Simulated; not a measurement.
# Re, r2SCAN with spin-orbit coupling: a self-consistent calculation at fixed positions

Program: an electronic-structure code (development build), plane waves with its own PAW datasets. The cell is a known structure type with other elements put in, at an estimated volume. It was generated, and needn't be a real material.

## Input

Lengths are in Å, energies in eV and positions fractional. Keys for the starting density, mixing and convergence are left out.

```yaml
crystal:
  lattice:
    - [0.0, 1.89916, 1.89916]
    - [1.89916, 0.0, 1.89916]
    - [1.89916, 1.89916, 0.0]
  atoms:
    - { symbol: Re, position: [0.0, 0.0, 0.0] }
kpoints:
  mp_grid: { grid: [8, 8, 8], shift: [0.0, 0.0, 0.0] }
magnetization:
  noncollinear: true
  spin_orbit: true
scf:
  occupations: { method: gaussian, width: 0.0566 }
hamiltonian:
  pseudopotentials: { kind: paw_fr }
  xc: r2scan
basis:
  ecutwfc: 500
```

## Result

- Free energy: -10856.1737 eV per cell, -10856.1737 eV per atom (its zero depends on the PAW datasets)
- Energy extrapolated to zero smearing: -10856.1721 eV per cell
- Valence electrons: 15
- k-points at the start of the run: 29
- Spin: spinor wavefunctions, with every site's spin moment under 0.01 μB

Electrons near each atom are the smooth valence density's integral over a sphere (radii in Å: Re 1.40). The spheres may overlap, only waves up to 11 Å⁻¹ are summed, and the values aren't ionic charges.

| Atom | Electrons |
|---|---|
| Re 1 | 14.23 |

Long-wave Fourier components of the smooth valence density, as its integral over the cell times exp(-iG·r), in electrons:

| h k l | d, Å | Re | Im |
|---|---|---|---|
| 0 0 1 | 2.193 | 5.34 | 0.00 |
| 0 1 0 | 2.193 | 5.34 | 0.00 |
| 1 0 0 | 2.193 | 5.34 | 0.00 |
| 1 1 1 | 2.193 | 5.34 | 0.00 |
| 0 1 1 | 1.899 | 4.06 | 0.00 |
| 1 0 1 | 1.899 | 4.06 | 0.00 |
| 1 1 0 | 1.899 | 4.06 | 0.00 |
| 1 2 1 | 1.343 | 1.61 | 0.00 |
| 2 1 1 | 1.343 | 1.61 | 0.00 |
| 0 1 -1 | 1.343 | 1.61 | 0.00 |
| 1 0 -1 | 1.343 | 1.61 | 0.00 |
| 1 1 2 | 1.343 | 1.61 | 0.00 |
| 1 -1 0 | 1.343 | 1.61 | 0.00 |
| 0 1 2 | 1.145 | 0.70 | 0.00 |

This state isn't known to be the ground state.
